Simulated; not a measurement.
# Dy2Cs2Cd2Se6, r2SCAN: a self-consistent calculation at fixed positions

Program: an electronic-structure code (development build), plane waves with its own PAW datasets. The cell is strained, with displaced atoms. It was generated, and needn't be a real material.

## Input

Lengths are in Å, energies in eV and positions fractional. Keys for the starting density, mixing and convergence are left out.

```yaml
crystal:
  lattice:
    - [4.244332, -0.031277, -0.01906]
    - [2.180516, -7.750924, -0.02026]
    - [0.049798, -0.015028, -10.868]
  atoms:
    - { symbol: Dy, position: [0.016677, 0.030288, 0.031531] }
    - { symbol: Dy, position: [0.01841, 0.934315, 0.479368] }
    - { symbol: Cs, position: [0.739488, 0.492416, 0.726067] }
    - { symbol: Cs, position: [0.2625, 0.488804, 0.235821] }
    - { symbol: Cd, position: [0.489591, 0.086087, 0.754782] }
    - { symbol: Cd, position: [0.479211, 0.952889, 0.241989] }
    - { symbol: Se, position: [0.476054, 0.230785, 0.942726] }
    - { symbol: Se, position: [0.588792, 0.776626, 0.462857] }
    - { symbol: Se, position: [0.577484, 0.779175, 0.042437] }
    - { symbol: Se, position: [0.380666, 0.255792, 0.54186] }
    - { symbol: Se, position: [0.058827, 0.879637, 0.737673] }
    - { symbol: Se, position: [0.973951, 0.108621, 0.243324] }
kpoints:
  mp_grid: { grid: [5, 3, 2], shift: [0.5, 0.0, 0.5] }
magnetization:
  spin_polarized: false
scf:
  occupations: { method: fermi_dirac }
  lower_state_search: standard
hamiltonian:
  pseudopotentials: { kind: paw }
  xc: r2scan
basis:
  ecutwfc: 500
```

## Result

- Free energy: -82017.1091 eV per cell, -6834.7591 eV per atom (its zero depends on the PAW datasets)
- Energy extrapolated to zero smearing: -82016.8464 eV per cell
- Valence electrons: 194
- k-points at the start of the run: 15
- Spin: not polarised

Electrons near each atom are the smooth valence density's integral over a sphere (radii in Å: Dy 1.40, Cs 1.40, Cd 1.40, Se 1.40). The spheres may overlap, only waves up to 11 Å⁻¹ are summed, and the values aren't ionic charges.

| Atom | Electrons |
|---|---|
| Dy 1 | 18.09 |
| Dy 2 | 18.03 |
| Cs 3 | 6.70 |
| Cs 4 | 6.69 |
| Cd 5 | 18.91 |
| Cd 6 | 19.15 |
| Se 7 | 15.30 |
| Se 8 | 15.37 |
| Se 9 | 15.13 |
| Se 10 | 14.98 |
| Se 11 | 15.12 |
| Se 12 | 15.67 |

Long-wave Fourier components of the smooth valence density, as the integral over the cell of the density times exp(-iG·r), in electrons:

| h k l | d, Å | Re | Im |
|---|---|---|---|
| 0 0 1 | 10.868 | -0.33 | -4.31 |
| 0 1 0 | 7.735 | 82.7 | -0.70 |
| 0 1 1 | 6.309 | 16.2 | -19.5 |
| 0 1 -1 | 6.294 | -6.72 | -2.18 |
| 0 0 2 | 5.434 | 5.05 | -7.85 |
| 0 1 2 | 4.452 | -4.83 | 6.45 |
| 0 1 -2 | 4.441 | -8.05 | 10.2 |
| 1 1 0 | 4.108 | -4.41 | 1.65 |
| 1 0 0 | 4.077 | -22.0 | -6.86 |
| 0 2 0 | 3.867 | 7.33 | 8.21 |
| 1 1 1 | 3.855 | -23.8 | -8.68 |
| 1 1 -1 | 3.831 | 31.0 | -3.82 |
| 1 0 1 | 3.827 | -2.59 | -1.74 |
| 1 0 -1 | 3.807 | -7.09 | 11.9 |

This state isn't known to be the ground state. Spin polarisation was switched off, and a magnetic state may lie much lower.
